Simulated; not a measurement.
# K2Ag2O4, a composed functional: a self-consistent calculation at fixed positions

Program: an electronic-structure code (development build), plane waves with its own PAW datasets. The cell is a known structure type with other elements put in, at an estimated volume. It was generated, and needn't be a real material.

## Input

Lengths are in Å, energies in eV and positions fractional. Keys for the starting density, mixing and convergence are left out.

```yaml
crystal:
  lattice:
    - [4.516388, 0.0, 0.0]
    - [2.258194, -6.071803, 0.0]
    - [0.0, 0.0, -5.601561]
  atoms:
    - { symbol: K, position: [0.3, 0.4, 0.75] }
    - { symbol: K, position: [0.7, 0.6, 0.25] }
    - { symbol: Ag, position: [0.0, 0.0, 0.75] }
    - { symbol: Ag, position: [0.0, 0.0, 0.25] }
    - { symbol: O, position: [0.106, 0.788, 0.0] }
    - { symbol: O, position: [0.894, 0.212, 0.5] }
    - { symbol: O, position: [0.894, 0.212, 0.0] }
    - { symbol: O, position: [0.106, 0.788, 0.5] }
kpoints:
  mp_grid: { grid: [4, 3, 3], shift: [0.0, 0.5, 0.5] }
magnetization:
  spin_polarized: false
scf:
  occupations: { method: fermi_dirac, width: 0.113 }
  lower_state_search: "off"
hamiltonian:
  pseudopotentials: { kind: paw }
  xc: { exchange: { slater: 0.23, rpbe: 0.77 }, correlation: pbe }
basis:
  ecutwfc: 420
```

## Result

- Free energy: -20413.0497 eV per cell, -2551.6312 eV per atom (its zero depends on the PAW datasets)
- Energy extrapolated to zero smearing: -20413.0492 eV per cell
- Valence electrons: 80
- k-points at the start of the run: 14
- Spin: not polarised

Electrons near each atom are the smooth valence density's integral over a sphere (radii in Å: K 1.40, Ag 1.40, O 0.95). The spheres may overlap, only waves up to 11 Å⁻¹ are summed, and the values aren't ionic charges.

| Atom | Electrons |
|---|---|
| K 1 | 7.85 |
| K 2 | 7.85 |
| Ag 3 | 19.13 |
| Ag 4 | 19.13 |
| O 5 | 5.70 |
| O 6 | 5.70 |
| O 7 | 5.70 |
| O 8 | 5.70 |

Long-wave Fourier components of the smooth valence density, as its integral over the cell times exp(-iG·r), in electrons:

| h k l | d, Å | Re | Im |
|---|---|---|---|
| 0 1 0 | 6.072 | 27.0 | 0.00 |
| 1 0 0 | 4.233 | 42.7 | 0.00 |
| 1 1 0 | 4.233 | 42.7 | 0.00 |
| 0 1 1 | 4.117 | 7.49 | 0.00 |
| 0 1 -1 | 4.117 | -7.49 | 0.00 |
| 1 0 1 | 3.377 | 10.7 | 0.00 |
| 1 0 -1 | 3.377 | -10.7 | 0.00 |
| 1 1 1 | 3.377 | -10.7 | 0.00 |
| 1 1 -1 | 3.377 | 10.7 | 0.00 |
| 0 2 0 | 3.036 | 12.0 | 0.00 |
| 1 2 0 | 3.014 | 25.6 | 0.00 |
| 1 -1 0 | 3.014 | 25.6 | 0.00 |
| 0 0 2 | 2.801 | -15.9 | 0.00 |
| 0 2 1 | 2.669 | -8.60 | 0.00 |

This state isn't known to be the ground state.
